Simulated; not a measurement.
# Bi4Nd2Au2, r2SCAN +U: a self-consistent calculation at fixed positions

Program: an electronic-structure code (development build), plane waves with its own PAW datasets. The cell matches entry 1561800 of the Crystallography Open Database, at 0.991 times its volume per atom.

## Input

Lengths are in Å, energies in eV and positions fractional. Keys for the starting density, mixing and convergence are left out.

```yaml
crystal:
  lattice:
    - [4.58821266, 0.0, 0.0]
    - [0.0, 4.58821266, 0.0]
    - [0.0, 0.0, 9.82946297]
  atoms:
    - { symbol: Bi, position: [0.25, 0.25, 0.8174] }
    - { symbol: Bi, position: [0.75, 0.75, 0.1826] }
    - { symbol: Nd, position: [0.75, 0.75, 0.7617], spin: 3.0 }
    - { symbol: Nd, position: [0.25, 0.25, 0.2383], spin: 3.0 }
    - { symbol: Bi, position: [0.75, 0.25, 0.5] }
    - { symbol: Bi, position: [0.25, 0.75, 0.5] }
    - { symbol: Au, position: [0.75, 0.25, 0.0] }
    - { symbol: Au, position: [0.25, 0.75, 0.0] }
kpoints:
  mp_grid: { grid: [4, 4, 2], shift: [0.5, 0.5, 0.5] }
magnetization:
  spin_polarized: true
scf:
  occupations: { method: fermi_dirac }
  lower_state_search: full
hamiltonian:
  pseudopotentials: { kind: paw }
  xc: r2scan
  hubbard:
    projectors: all-electron-ortho-atomic
    sites: [{ species: Nd, l: f, u: 3.34, j: 0.94 }]
basis:
  ecutwfc: 500
```

## Result

- Free energy: -90668.8846 eV per cell, -11333.6106 eV per atom (its zero depends on the PAW datasets)
- Energy extrapolated to zero smearing: -90668.8253 eV per cell
- Valence electrons: 126
- k-points at the start of the run: 16 (the crystal's symmetry wasn't imposed)
- Spin: collinear
- Total spin moment of the cell: about 0.0 μB

Electrons near each atom are the smooth valence density's integral over a sphere (radii in Å: Bi 1.40, Nd 1.40, Au 1.40). The spheres may overlap, only waves up to 11 Å⁻¹ are summed, and the values aren't ionic charges. The spin moments are the program's own, from other spheres that don't overlap.

| Atom | Electrons | Spin moment, μB |
|---|---|---|
| Bi 1 | 12.99 | -0.01 |
| Bi 2 | 12.99 | 0.01 |
| Nd 3 | 11.46 | 3.07 |
| Nd 4 | 11.46 | -3.07 |
| Bi 5 | 12.91 | 0.00 |
| Bi 6 | 12.91 | 0.00 |
| Au 7 | 17.93 | 0.00 |
| Au 8 | 17.93 | 0.00 |

Long-wave Fourier components of the smooth valence density, as its integral over the cell times exp(-iG·r), in electrons:

| h k l | d, Å | Re | Im |
|---|---|---|---|
| 0 0 1 | 9.829 | 21.6 | 0.00 |
| 0 0 2 | 4.915 | 19.3 | 0.00 |
| 0 1 1 | 4.158 | 1.20 | 0.00 |
| 0 1 -1 | 4.158 | -1.20 | 0.00 |
| 1 0 1 | 4.158 | 1.20 | 0.00 |
| 1 0 -1 | 4.158 | -1.20 | 0.00 |
| 0 1 2 | 3.354 | 11.1 | 0.00 |
| 0 1 -2 | 3.354 | -11.1 | 0.00 |
| 1 0 2 | 3.354 | 11.1 | 0.00 |
| 1 0 -2 | 3.354 | -11.1 | 0.00 |
| 0 0 3 | 3.276 | -11.7 | 0.00 |
| 1 1 0 | 3.244 | 11.0 | 0.00 |
| 1 -1 0 | 3.244 | -11.0 | 0.00 |
| 1 1 1 | 3.081 | 0.10 | 0.00 |

This state isn't known to be the ground state. An open f shell has many self-consistent states, and a run often ends in a higher one.
